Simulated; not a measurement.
# La2Ga4, PBE: a self-consistent calculation at fixed positions

Program: an electronic-structure code (development build), plane waves with its own PAW datasets. The cell is a known structure type with other elements put in, at an estimated volume. It was generated, and needn't be a real material.

## Input

Lengths are in Å, energies in eV and positions fractional. Keys for the starting density, mixing and convergence are left out.

```yaml
crystal:
  lattice:
    - [0.0, 4.262098, 0.0]
    - [4.262098, 0.0, 0.0]
    - [2.131049, 2.131049, -7.37845]
  atoms:
    - { symbol: La, position: [0.0, 0.0, 0.0] }
    - { symbol: La, position: [0.75, 0.25, 0.5] }
    - { symbol: Ga, position: [0.413, 0.413, 0.174] }
    - { symbol: Ga, position: [0.163, 0.663, 0.674] }
    - { symbol: Ga, position: [0.337, 0.837, 0.326] }
    - { symbol: Ga, position: [0.587, 0.587, 0.826] }
kpoints:
  mp_grid: { grid: [5, 5, 3], shift: [0.5, 0.5, 0.5] }
magnetization:
  spin_polarized: false
scf:
  occupations: { method: fermi_dirac }
  lower_state_search: "off"
hamiltonian:
  pseudopotentials: { kind: paw }
  xc: pbe
basis:
  ecutwfc: 420
```

## Result

- Free energy: -27636.1703 eV per cell, -4606.0284 eV per atom (its zero depends on the PAW datasets)
- Energy extrapolated to zero smearing: -27636.1010 eV per cell
- Valence electrons: 74
- k-points at the start of the run: 24
- Spin: not polarised

Electrons near each atom are the smooth valence density's integral over a sphere (radii in Å: La 1.40, Ga 1.40). The spheres may overlap, only waves up to 11 Å⁻¹ are summed, and the values aren't ionic charges.

| Atom | Electrons |
|---|---|
| La 1 | 8.22 |
| La 2 | 8.22 |
| Ga 3 | 12.32 |
| Ga 4 | 12.32 |
| Ga 5 | 12.32 |
| Ga 6 | 12.32 |

Long-wave Fourier components of the smooth valence density, as its integral over the cell times exp(-iG·r), in electrons:

| h k l | d, Å | Re | Im |
|---|---|---|---|
| 0 1 0 | 4.095 | -11.8 | 11.8 |
| 0 1 1 | 4.095 | -11.8 | -11.8 |
| 1 0 0 | 4.095 | -11.8 | -11.8 |
| 1 0 1 | 4.095 | -11.8 | 11.8 |
| 0 0 2 | 3.689 | -12.6 | 0.00 |
| 0 1 2 | 3.221 | 5.70 | -5.70 |
| 0 1 -1 | 3.221 | 5.70 | 5.70 |
| 1 0 2 | 3.221 | 5.70 | 5.70 |
| 1 0 -1 | 3.221 | 5.70 | -5.70 |
| 1 1 0 | 2.790 | 23.0 | 0.00 |
| 1 1 2 | 2.790 | 23.0 | 0.00 |
| 1 -1 1 | 2.790 | 23.0 | 0.00 |
| 1 -1 -1 | 2.790 | 23.0 | 0.00 |
| 0 1 3 | 2.426 | 17.2 | 17.2 |

This state isn't known to be the ground state.
